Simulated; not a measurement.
# Se8Al4Li4, a composed functional: a self-consistent calculation at fixed positions

Program: an electronic-structure code (development build), plane waves with its own PAW datasets. The cell is a crystal's, with a point defect. It was generated, and needn't be a real material.

## Input

Lengths are in Å, energies in eV and positions fractional. Keys for the starting density, mixing and convergence are left out.

```yaml
crystal:
  lattice:
    - [7.035131, -0.084825, -0.098748]
    - [-0.102765, 8.598461, -0.113818]
    - [-0.094418, -0.089828, 6.423214]
  atoms:
    - { symbol: Se, position: [0.047553, 0.115861, 0.652218] }
    - { symbol: Se, position: [0.907681, 0.868098, 0.126884] }
    - { symbol: Al, position: [0.432354, 0.578904, 0.13619] }
    - { symbol: Se, position: [0.565969, 0.372679, 0.665601] }
    - { symbol: Se, position: [0.393524, 0.139645, 0.127266] }
    - { symbol: Se, position: [0.582769, 0.880667, 0.594735] }
    - { symbol: Se, position: [0.118508, 0.648319, 0.613606] }
    - { symbol: Se, position: [0.898154, 0.383516, 0.130764] }
    - { symbol: Al, position: [0.082752, 0.115419, 0.033071] }
    - { symbol: Al, position: [0.903972, 0.868425, 0.506528] }
    - { symbol: Al, position: [0.414819, 0.623604, 0.512194] }
    - { symbol: Se, position: [0.587293, 0.338447, 0.001643] }
    - { symbol: Li, position: [0.111329, 0.636001, 0.033547] }
    - { symbol: Li, position: [0.901218, 0.37356, 0.47494] }
    - { symbol: Li, position: [0.419162, 0.132643, 0.519289] }
    - { symbol: Li, position: [0.594138, 0.903757, 0.013784] }
kpoints:
  mp_grid: { grid: [3, 2, 3], shift: [0.5, 0.5, 0.5] }
magnetization:
  spin_polarized: false
scf:
  occupations: { method: fermi_dirac }
  lower_state_search: "off"
hamiltonian:
  pseudopotentials: { kind: paw }
  xc: { exchange: r2scan, correlation: pbesol }
basis:
  ecutwfc: 500
```

## Result

- Free energy: -46874.9998 eV per cell, -2929.6875 eV per atom (its zero depends on the PAW datasets)
- Energy extrapolated to zero smearing: -46874.9793 eV per cell
- Valence electrons: 152
- k-points at the start of the run: 9
- Spin: not polarised

Electrons near each atom are the smooth valence density's integral over a sphere (radii in Å: Se 1.40, Al 1.40, Li 1.40). The spheres may overlap, only waves up to 11 Å⁻¹ are summed, and the values aren't ionic charges.

| Atom | Electrons |
|---|---|
| Se 1 | 15.15 |
| Se 2 | 15.20 |
| Al 3 | 2.01 |
| Se 4 | 15.28 |
| Se 5 | 15.33 |
| Se 6 | 15.20 |
| Se 7 | 15.22 |
| Se 8 | 15.18 |
| Al 9 | 2.06 |
| Al 10 | 2.07 |
| Al 11 | 2.26 |
| Se 12 | 15.43 |
| Li 13 | 2.72 |
| Li 14 | 2.80 |
| Li 15 | 2.77 |
| Li 16 | 2.71 |

Long-wave Fourier components of the smooth valence density, as the integral over the cell of the density times exp(-iG·r), in electrons:

| h k l | d, Å | Re | Im |
|---|---|---|---|
| 0 1 0 | 8.594 | 3.46 | -19.1 |
| 1 0 0 | 7.031 | -1.75 | 12.4 |
| 0 0 1 | 6.419 | 5.03 | 7.96 |
| 1 -1 0 | 5.509 | -2.35 | -23.5 |
| 1 1 0 | 5.378 | 5.36 | 13.5 |
| 0 1 -1 | 5.213 | -0.99 | -16.9 |
| 0 1 1 | 5.076 | -6.96 | -23.7 |
| 1 0 -1 | 4.811 | -7.71 | 19.6 |
| 1 0 1 | 4.673 | 3.56 | 2.70 |
| 0 2 0 | 4.297 | -8.50 | 22.8 |
| 1 1 -1 | 4.205 | 2.11 | -11.9 |
| 1 -1 -1 | 4.191 | 12.4 | -29.0 |
| 1 -1 1 | 4.170 | -5.64 | -21.4 |
| 1 1 1 | 4.044 | 1.49 | 24.0 |

This state isn't known to be the ground state.
